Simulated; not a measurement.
# Sn2AsCHf, PBE: a self-consistent calculation at fixed positions

Program: an electronic-structure code (development build), plane waves with its own PAW datasets. The cell is a crystal's, with a point defect. It was generated, and needn't be a real material.

## Input

Lengths are in Å, energies in eV and positions fractional. Keys for the starting density, mixing and convergence are left out.

```yaml
crystal:
  lattice:
    - [1.983155, 3.451369, -0.020738]
    - [-1.987894, 3.454105, -0.017308]
    - [-0.005689, -2.348375, 8.535166]
  atoms:
    - { symbol: Sn, position: [0.997741, 0.992052, 0.994208] }
    - { symbol: Sn, position: [0.611909, 0.557041, 0.721282] }
    - { symbol: As, position: [0.346665, 0.383269, 0.146602] }
    - { symbol: C, position: [0.227873, 0.137165, 0.615819] }
    - { symbol: Hf, position: [0.786171, 0.749383, 0.358372] }
kpoints:
  mp_grid: { grid: [5, 5, 2], shift: [0.0, 0.0, 0.5] }
magnetization:
  spin_polarized: false
scf:
  occupations: { method: methfessel_paxton, width: 0.1583 }
  lower_state_search: "off"
hamiltonian:
  pseudopotentials: { kind: paw }
  xc: pbe
basis:
  ecutwfc: 420
```

## Result

- Free energy: -32872.9665 eV per cell, -6574.5933 eV per atom (its zero depends on the PAW datasets)
- Energy extrapolated to zero smearing: -32872.9653 eV per cell
- Valence electrons: 73
- k-points at the start of the run: 25
- Spin: not polarised

Electrons near each atom are the smooth valence density's integral over a sphere (radii in Å: Sn 1.40, As 1.40, C 1.06, Hf 1.40). The spheres may overlap, only waves up to 11 Å⁻¹ are summed, and the values aren't ionic charges.

| Atom | Electrons |
|---|---|
| Sn 1 | 12.28 |
| Sn 2 | 12.14 |
| As 3 | 14.27 |
| C 4 | 3.32 |
| Hf 5 | 23.57 |

Long-wave Fourier components of the smooth valence density, as its integral over the cell times exp(-iG·r), in electrons:

| h k l | d, Å | Re | Im |
|---|---|---|---|
| 0 0 1 | 8.522 | 0.92 | -14.6 |
| 0 0 2 | 4.261 | -6.60 | 2.65 |
| 1 1 -1 | 3.426 | -0.74 | -11.3 |
| 0 1 0 | 3.412 | -5.87 | 12.9 |
| 1 0 0 | 3.406 | 0.48 | 12.5 |
| 0 1 -1 | 3.329 | -2.65 | -14.2 |
| 1 0 -1 | 3.328 | 0.43 | -11.1 |
| 1 1 0 | 3.324 | -7.90 | 5.60 |
| 1 1 -2 | 3.052 | 6.50 | 18.2 |
| 0 1 1 | 3.027 | 10.3 | -13.9 |
| 1 0 1 | 3.021 | 5.91 | -18.8 |
| 1 0 -2 | 2.864 | 38.1 | -17.5 |
| 0 1 -2 | 2.862 | 40.1 | -12.7 |
| 1 1 1 | 2.847 | 35.8 | 23.1 |

This state isn't known to be the ground state.
